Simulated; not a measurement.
# Ca2C2O6, PBEsol: a self-consistent calculation at fixed positions

Program: an electronic-structure code (development build), plane waves with its own PAW datasets. The cell matches entry 9016200 of the Crystallography Open Database, at 1.022 times its volume per atom.

## Input

Lengths are in Å, energies in eV and positions fractional. Keys for the starting density, mixing and convergence are left out.

```yaml
crystal:
  lattice:
    - [2.50567568, 1.44665165, 5.79892424]
    - [-2.50567568, 1.44665165, 5.79892424]
    - [0.0, -2.89330331, 5.79892424]
  atoms:
    - { symbol: Ca, position: [0.0, 0.0, 0.0] }
    - { symbol: Ca, position: [0.5, 0.5, 0.5] }
    - { symbol: C, position: [0.25, 0.25, 0.25] }
    - { symbol: C, position: [0.75, 0.75, 0.75] }
    - { symbol: O, position: [0.508, 0.992, 0.25] }
    - { symbol: O, position: [0.25, 0.508, 0.992] }
    - { symbol: O, position: [0.992, 0.25, 0.508] }
    - { symbol: O, position: [0.492, 0.008, 0.75] }
    - { symbol: O, position: [0.75, 0.492, 0.008] }
    - { symbol: O, position: [0.008, 0.75, 0.492] }
kpoints:
  mp_grid: { grid: [4, 4, 4], shift: [0.5, 0.5, 0.5] }
magnetization:
  spin_polarized: false
scf:
  occupations: { method: fermi_dirac }
  lower_state_search: "off"
hamiltonian:
  pseudopotentials: { kind: paw }
  xc: pbesol
basis:
  ecutwfc: 420
```

## Result

- Free energy: -7453.9723 eV per cell, -745.3972 eV per atom (its zero depends on the PAW datasets)
- Energy extrapolated to zero smearing: -7453.9723 eV per cell
- Valence electrons: 64
- k-points at the start of the run: 10
- Spin: not polarised

Electrons near each atom are the smooth valence density's integral over a sphere (radii in Å: Ca 1.40, C 1.06, O 0.95). The spheres may overlap, only waves up to 11 Å⁻¹ are summed, and the values aren't ionic charges.

| Atom | Electrons |
|---|---|
| Ca 1 | 8.51 |
| Ca 2 | 8.51 |
| C 3 | 5.89 |
| C 4 | 5.89 |
| O 5 | 5.95 |
| O 6 | 5.95 |
| O 7 | 5.95 |
| O 8 | 5.95 |
| O 9 | 5.95 |
| O 10 | 5.95 |

Long-wave Fourier components of the smooth valence density, as its integral over the cell times exp(-iG·r), in electrons:

| h k l | d, Å | Re | Im |
|---|---|---|---|
| 0 1 1 | 3.883 | -0.69 | 0.00 |
| 1 1 0 | 3.883 | -0.69 | 0.00 |
| 1 0 1 | 3.883 | -0.69 | 0.00 |
| 1 2 1 | 3.072 | 23.7 | 0.00 |
| 1 1 2 | 3.072 | 23.7 | 0.00 |
| 2 1 1 | 3.072 | 23.7 | 0.00 |
| 2 2 2 | 2.900 | -19.4 | 0.00 |
| 0 1 -1 | 2.506 | 4.04 | 0.00 |
| 1 0 -1 | 2.506 | 4.04 | 0.00 |
| 1 -1 0 | 2.506 | 4.04 | 0.00 |
| 0 1 2 | 2.300 | -15.1 | 0.00 |
| 0 2 1 | 2.300 | 15.1 | 0.00 |
| 1 2 0 | 2.300 | -15.1 | 0.00 |
| 1 0 2 | 2.300 | 15.1 | 0.00 |

This state isn't known to be the ground state.
